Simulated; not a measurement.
# CoMn, LDA: a self-consistent calculation at fixed positions

Program: an electronic-structure code (development build), plane waves with its own PAW datasets. The cell is a known structure type with other elements put in, at an estimated volume. It was generated, and needn't be a real material.

## Input

Lengths are in Å, energies in eV and positions fractional. Keys for the starting density, mixing and convergence are left out.

```yaml
crystal:
  lattice:
    - [2.95384143, 0.0, 0.0]
    - [0.0, 2.95384143, 0.0]
    - [0.0, 0.0, 2.95384143]
  atoms:
    - { symbol: Co, position: [0.0, 0.0, 0.0], spin: 2.77, spin_axis: [0.0, 0.0, 1.0] }
    - { symbol: Mn, position: [0.5, 0.5, 0.5], spin: 4.16, spin_axis: [0.96287, 0.0, 0.26996] }
kpoints:
  mp_grid: { grid: [6, 6, 6], shift: [0.5, 0.5, 0.5] }
magnetization:
  noncollinear: true
  spin_orbit: false
scf:
  occupations: { method: fermi_dirac }
hamiltonian:
  pseudopotentials: { kind: paw }
  xc: lda
basis:
  ecutwfc: 420
```

## Result

The moments were held by a constraint that the input above leaves out: spin_locking {"lock_directions": true}.

- Free energy: -8903.2163 eV per cell, -4451.6082 eV per atom (its zero depends on the PAW datasets)
- Energy extrapolated to zero smearing: -8903.1783 eV per cell
- Valence electrons: 32
- k-points at the start of the run: 10
- Spin: spinor wavefunctions
- Total spin moment of the cell: about (3.1, 0.0, 2.0) μB

Electrons near each atom are the smooth valence density's integral over a sphere (radii in Å: Co 1.39, Mn 1.40). The spheres may overlap, only waves up to 11 Å⁻¹ are summed, and the values aren't ionic charges. The spin moments are the program's own, under a smooth weight round each atom that overlaps its neighbours', so an atom can show some of a neighbour's spin and they needn't add up to the total.

| Atom | Electrons | Spin moment (x, y, z), μB |
|---|---|---|
| Co 1 | 16.75 | 0.09, 0.00, 1.18 |
| Mn 2 | 14.65 | 2.82, 0.00, 0.80 |

Long-wave Fourier components of the smooth valence density, as its integral over the cell times exp(-iG·r), in electrons:

| h k l | d, Å | Re | Im |
|---|---|---|---|
| 0 0 1 | 2.954 | 2.21 | 0.00 |
| 0 1 0 | 2.954 | 2.21 | 0.00 |
| 1 0 0 | 2.954 | 2.21 | 0.00 |
| 0 1 1 | 2.089 | 17.7 | 0.00 |
| 0 1 -1 | 2.089 | 17.7 | 0.00 |
| 1 0 1 | 2.089 | 17.7 | 0.00 |
| 1 0 -1 | 2.089 | 17.7 | 0.00 |
| 1 1 0 | 2.089 | 17.7 | 0.00 |
| 1 -1 0 | 2.089 | 17.7 | 0.00 |
| 1 1 1 | 1.705 | 1.94 | 0.00 |
| 1 1 -1 | 1.705 | 1.94 | 0.00 |
| 1 -1 1 | 1.705 | 1.94 | 0.00 |
| 1 -1 -1 | 1.705 | 1.94 | 0.00 |
| 0 0 2 | 1.477 | 12.0 | 0.00 |
